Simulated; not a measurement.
# Na2O2Hg, r2SCAN: a self-consistent calculation at fixed positions

Program: an electronic-structure code (development build), plane waves with its own PAW datasets. The cell is strained, with displaced atoms. It was generated, and needn't be a real material.

## Input

Lengths are in Å, energies in eV and positions fractional. Keys for the starting density, mixing and convergence are left out.

```yaml
crystal:
  lattice:
    - [-0.004664, 3.476784, 0.062427]
    - [3.473133, -0.004664, 0.063173]
    - [1.611147, 1.614425, -6.749882]
  atoms:
    - { symbol: Na, position: [0.328756, 0.328496, 0.347524] }
    - { symbol: Na, position: [0.663508, 0.690628, 0.643653] }
    - { symbol: O, position: [0.140703, 0.161218, 0.70152] }
    - { symbol: O, position: [0.858144, 0.857016, 0.292479] }
    - { symbol: Hg, position: [0.026874, 0.978062, 0.991619] }
kpoints:
  mp_grid: { grid: [5, 5, 3], shift: [0.0, 0.5, 0.5] }
magnetization:
  spin_polarized: false
scf:
  occupations: { method: fermi_dirac }
  lower_state_search: "off"
hamiltonian:
  pseudopotentials: { kind: paw }
  xc: r2scan
basis:
  ecutwfc: 500
```

## Result

- Free energy: -17942.9025 eV per cell, -3588.5805 eV per atom (its zero depends on the PAW datasets)
- Energy extrapolated to zero smearing: -17942.9025 eV per cell
- Valence electrons: 50
- k-points at the start of the run: 38
- Spin: not polarised

Electrons near each atom are the smooth valence density's integral over a sphere (radii in Å: Na 1.40, O 0.95, Hg 1.40). The spheres may overlap, only waves up to 11 Å⁻¹ are summed, and the values aren't ionic charges.

| Atom | Electrons |
|---|---|
| Na 1 | 8.32 |
| Na 2 | 8.32 |
| O 3 | 5.62 |
| O 4 | 5.59 |
| Hg 5 | 18.77 |

Long-wave Fourier components of the smooth valence density, as the integral over the cell of the density times exp(-iG·r), in electrons:

| h k l | d, Å | Re | Im |
|---|---|---|---|
| 0 0 1 | 6.806 | 4.72 | 0.59 |
| 0 0 2 | 3.403 | 1.21 | 0.90 |
| 1 0 0 | 3.396 | 12.7 | -2.45 |
| 0 1 0 | 3.393 | 13.3 | 1.91 |
| 1 0 1 | 3.338 | 13.4 | -1.74 |
| 0 1 1 | 3.335 | 12.6 | 2.54 |
| 1 0 -1 | 2.808 | 16.4 | -2.51 |
| 0 1 -1 | 2.807 | 16.2 | 0.52 |
| 1 0 2 | 2.712 | 15.8 | -0.07 |
| 0 1 2 | 2.710 | 15.9 | 2.84 |
| 1 -1 0 | 2.461 | 29.4 | -1.63 |
| 1 1 1 | 2.451 | 29.9 | -0.14 |
| 1 1 0 | 2.345 | 0.84 | 0.04 |
| 1 -1 1 | 2.314 | -1.04 | -3.45 |

This state isn't known to be the ground state.
